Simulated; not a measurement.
# LuAs, a composed functional: a self-consistent calculation at fixed positions

Program: an electronic-structure code (development build), plane waves with its own PAW datasets. The cell is a known structure type with other elements put in, then strained and with its atoms displaced. It was generated, and needn't be a real material.

## Input

Lengths are in Å, energies in eV and positions fractional. Keys for the starting density, mixing and convergence are left out.

```yaml
crystal:
  lattice:
    - [-0.001081, 2.823564, 2.845461]
    - [2.913473, -0.064012, 2.908393]
    - [2.86451, 2.837532, -0.015049]
  atoms:
    - { symbol: Lu, position: [0.411407, 0.512874, 0.572987] }
    - { symbol: As, position: [0.091578, 0.02665, 0.865389] }
kpoints:
  mp_grid: { grid: [3, 3, 3], shift: [0, 0, 0] }
magnetization:
  spin_polarized: false
scf:
  occupations: { method: fermi_dirac }
hamiltonian:
  pseudopotentials: { kind: paw }
  xc: { exchange: pbe, correlation: pbe, exx: { coeff: 0.278 } }
basis:
  ecutwfc: 420
```

## Result

The hybrid ran on the mesh above. Its free energy and density were then corrected to a 6×5×5 mesh, by adding the change that a PBE run showed between the two meshes.

- Free energy: -19588.6984 eV per cell, -9794.3492 eV per atom (its zero depends on the PAW datasets)
- Valence electrons: 40
- k-points at the start of the run: 14
- Spin: not polarised

Electrons near each atom are the smooth valence density's integral over a sphere (radii in Å: Lu 1.40, As 1.40). The spheres may overlap, only waves up to 11 Å⁻¹ are summed, and the values aren't ionic charges.

| Atom | Electrons |
|---|---|
| Lu 1 | 23.03 |
| As 2 | 14.52 |

Long-wave Fourier components of the smooth valence density, as its integral over the cell times exp(-iG·r), in electrons:

| h k l | d, Å | Re | Im |
|---|---|---|---|
| 0 1 0 | 3.392 | -7.41 | -0.36 |
| 0 0 1 | 3.316 | -9.09 | 16.2 |
| 1 0 0 | 3.295 | -6.29 | -15.5 |
| 1 1 1 | 3.292 | -7.31 | 0.80 |
| 0 1 1 | 2.889 | 22.0 | -2.39 |
| 1 1 0 | 2.883 | 22.1 | 0.97 |
| 1 0 1 | 2.861 | 26.1 | 4.27 |
| 0 1 -1 | 2.059 | 15.9 | -1.44 |
| 1 2 1 | 2.058 | 20.0 | -1.29 |
| 1 -1 0 | 2.051 | 17.0 | 4.77 |
| 1 0 -1 | 2.024 | 7.80 | 3.72 |
| 1 1 2 | 2.016 | 15.6 | 0.41 |
| 2 1 1 | 2.004 | 16.9 | 3.59 |
| 1 2 0 | 1.762 | -6.35 | -8.97 |

This state isn't known to be the ground state.
